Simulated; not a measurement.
# H2InO8Rb, r2SCAN: a self-consistent calculation at fixed positions

Program: an electronic-structure code (development build), plane waves with its own PAW datasets. The cell is a known structure type with other elements put in, then strained and with its atoms displaced. It was generated, and needn't be a real material.

## Input

Lengths are in Å, energies in eV and positions fractional. Keys for the starting density, mixing and convergence are left out.

```yaml
crystal:
  lattice:
    - [5.706557, -0.122837, 0.046743]
    - [-2.959658, 4.694039, 0.027001]
    - [0.061256, 0.076223, 7.293989]
  atoms:
    - { symbol: H, position: [0.323345, 0.643762, 0.24138] }
    - { symbol: H, position: [0.670953, 0.330884, 0.763035] }
    - { symbol: In, position: [0.002114, 0.987997, 0.011318] }
    - { symbol: O, position: [0.331759, 0.663341, 0.491446] }
    - { symbol: O, position: [0.660026, 0.32766, 0.5014] }
    - { symbol: Rb, position: [0.988436, 0.991693, 0.506044] }
    - { symbol: O, position: [0.146335, 0.289353, 0.171646] }
    - { symbol: O, position: [0.70956, 0.883002, 0.186468] }
    - { symbol: O, position: [0.154996, 0.86045, 0.173148] }
    - { symbol: O, position: [0.301136, 0.132953, 0.834569] }
    - { symbol: O, position: [0.87411, 0.715423, 0.828562] }
    - { symbol: O, position: [0.873747, 0.16517, 0.829455] }
kpoints:
  mp_grid: { grid: [4, 4, 3], shift: [0.5, 0.0, 0.5] }
magnetization:
  spin_polarized: false
scf:
  occupations: { method: fermi_dirac }
  lower_state_search: "off"
hamiltonian:
  pseudopotentials: { kind: paw }
  xc: r2scan
basis:
  ecutwfc: 500
```

## Result

- Free energy: -13433.3117 eV per cell, -1119.4426 eV per atom (its zero depends on the PAW datasets)
- Energy extrapolated to zero smearing: -13432.9529 eV per cell
- Valence electrons: 72
- k-points at the start of the run: 24
- Spin: not polarised

Electrons near each atom are the smooth valence density's integral over a sphere (radii in Å: H 0.66, In 1.40, O 0.95, Rb 1.40). The spheres may overlap, only waves up to 11 Å⁻¹ are summed, and the values aren't ionic charges.

| Atom | Electrons |
|---|---|
| H 1 | 0.33 |
| H 2 | 0.32 |
| In 3 | 13.28 |
| O 4 | 5.13 |
| O 5 | 5.13 |
| Rb 6 | 7.51 |
| O 7 | 5.45 |
| O 8 | 5.41 |
| O 9 | 5.45 |
| O 10 | 5.39 |
| O 11 | 5.44 |
| O 12 | 5.34 |

Long-wave Fourier components of the smooth valence density, as its integral over the cell times exp(-iG·r), in electrons:

| h k l | d, Å | Re | Im |
|---|---|---|---|
| 0 0 1 | 7.292 | 8.36 | -1.18 |
| 1 -1 0 | 4.955 | 19.0 | -0.91 |
| 1 0 0 | 4.761 | 20.9 | -0.79 |
| 0 1 0 | 4.628 | 21.2 | 0.04 |
| 1 -1 1 | 4.104 | 19.6 | -2.15 |
| 1 -1 -1 | 4.092 | 4.16 | -0.83 |
| 1 0 1 | 4.034 | 7.13 | -0.87 |
| 0 1 1 | 3.947 | 19.1 | -1.57 |
| 1 0 -1 | 3.940 | 19.4 | -1.80 |
| 0 1 -1 | 3.870 | 6.85 | 0.94 |
| 0 0 2 | 3.646 | 5.62 | -0.30 |
| 1 -1 2 | 2.941 | 7.92 | -2.50 |
| 1 -1 -2 | 2.932 | -0.93 | 0.16 |
| 1 0 2 | 2.931 | -1.38 | -1.28 |

This state isn't known to be the ground state.
